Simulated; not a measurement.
# Mg6Sb4, revPBE: a self-consistent calculation at fixed positions

Program: an electronic-structure code (development build), plane waves with its own PAW datasets. The cell is a slab in vacuum. It was generated, and needn't be a real material.

## Input

Lengths are in Å, energies in eV and positions fractional. Keys for the starting density, mixing and convergence are left out.

```yaml
crystal:
  lattice:
    - [7.434727, 0.0, 0.0]
    - [-0.087795, 4.429087, 0.0]
    - [0.0, 0.0, 23.9098485]
  atoms:
    - { symbol: Mg, position: [0.002835, 0.117212, 0.35550204] }
    - { symbol: Mg, position: [0.002513, 0.549039, 0.52608355] }
    - { symbol: Sb, position: [0.258171, 0.597929, 0.41218372] }
    - { symbol: Sb, position: [0.269064, 0.06033, 0.58977277] }
    - { symbol: Sb, position: [0.759655, 0.059918, 0.47395673] }
    - { symbol: Sb, position: [0.752093, 0.461626, 0.63609182] }
    - { symbol: Mg, position: [0.626057, 0.556741, 0.42815445] }
    - { symbol: Mg, position: [0.636888, 0.019502, 0.58471657] }
    - { symbol: Mg, position: [0.35678, 0.017581, 0.48630842] }
    - { symbol: Mg, position: [0.349472, 0.508463, 0.64449796] }
kpoints:
  mp_grid: { grid: [3, 4, 1], shift: [0.5, 0.5, 0.0] }
magnetization:
  spin_polarized: false
scf:
  occupations: { method: fermi_dirac }
  lower_state_search: "off"
hamiltonian:
  pseudopotentials: { kind: paw }
  xc: revpbe
efield:
  axis: 3
  dipole_correction: true
basis:
  ecutwfc: 420
```

## Result

- Free energy: -37516.6731 eV per cell, -3751.6673 eV per atom (its zero depends on the PAW datasets)
- Energy extrapolated to zero smearing: -37516.5768 eV per cell
- Valence electrons: 120
- k-points at the start of the run: 6
- Spin: not polarised

Electrons near each atom are the smooth valence density's integral over a sphere (radii in Å: Mg 1.40, Sb 1.40). The spheres may overlap, only waves up to 11 Å⁻¹ are summed, and the values aren't ionic charges.

| Atom | Electrons |
|---|---|
| Mg 1 | 8.60 |
| Mg 2 | 8.63 |
| Sb 3 | 13.16 |
| Sb 4 | 13.35 |
| Sb 5 | 13.27 |
| Sb 6 | 13.15 |
| Mg 7 | 8.98 |
| Mg 8 | 9.15 |
| Mg 9 | 9.02 |
| Mg 10 | 8.94 |

Long-wave Fourier components of the smooth valence density, as its integral over the cell times exp(-iG·r), in electrons:

| h k l | d, Å | Re | Im |
|---|---|---|---|
| 0 0 1 | 23.910 | -99.0 | 10.4 |
| 0 0 2 | 11.955 | 49.1 | -12.2 |
| 0 0 3 | 7.970 | 0.26 | 3.23 |
| 1 0 0 | 7.433 | -6.57 | -1.22 |
| 1 0 1 | 7.098 | 2.60 | -9.26 |
| 1 0 -1 | 7.098 | 10.0 | 10.8 |
| 1 0 2 | 6.312 | -0.78 | 11.8 |
| 1 0 -2 | 6.312 | -9.03 | -10.0 |
| 0 0 4 | 5.978 | -25.2 | 10.5 |
| 1 0 3 | 5.436 | 0.80 | -5.12 |
| 1 0 -3 | 5.436 | 1.65 | -2.97 |
| 0 0 5 | 4.782 | 22.0 | -20.4 |
| 1 0 4 | 4.658 | -0.76 | -5.02 |
| 1 0 -4 | 4.658 | 9.97 | 20.5 |

This state isn't known to be the ground state.
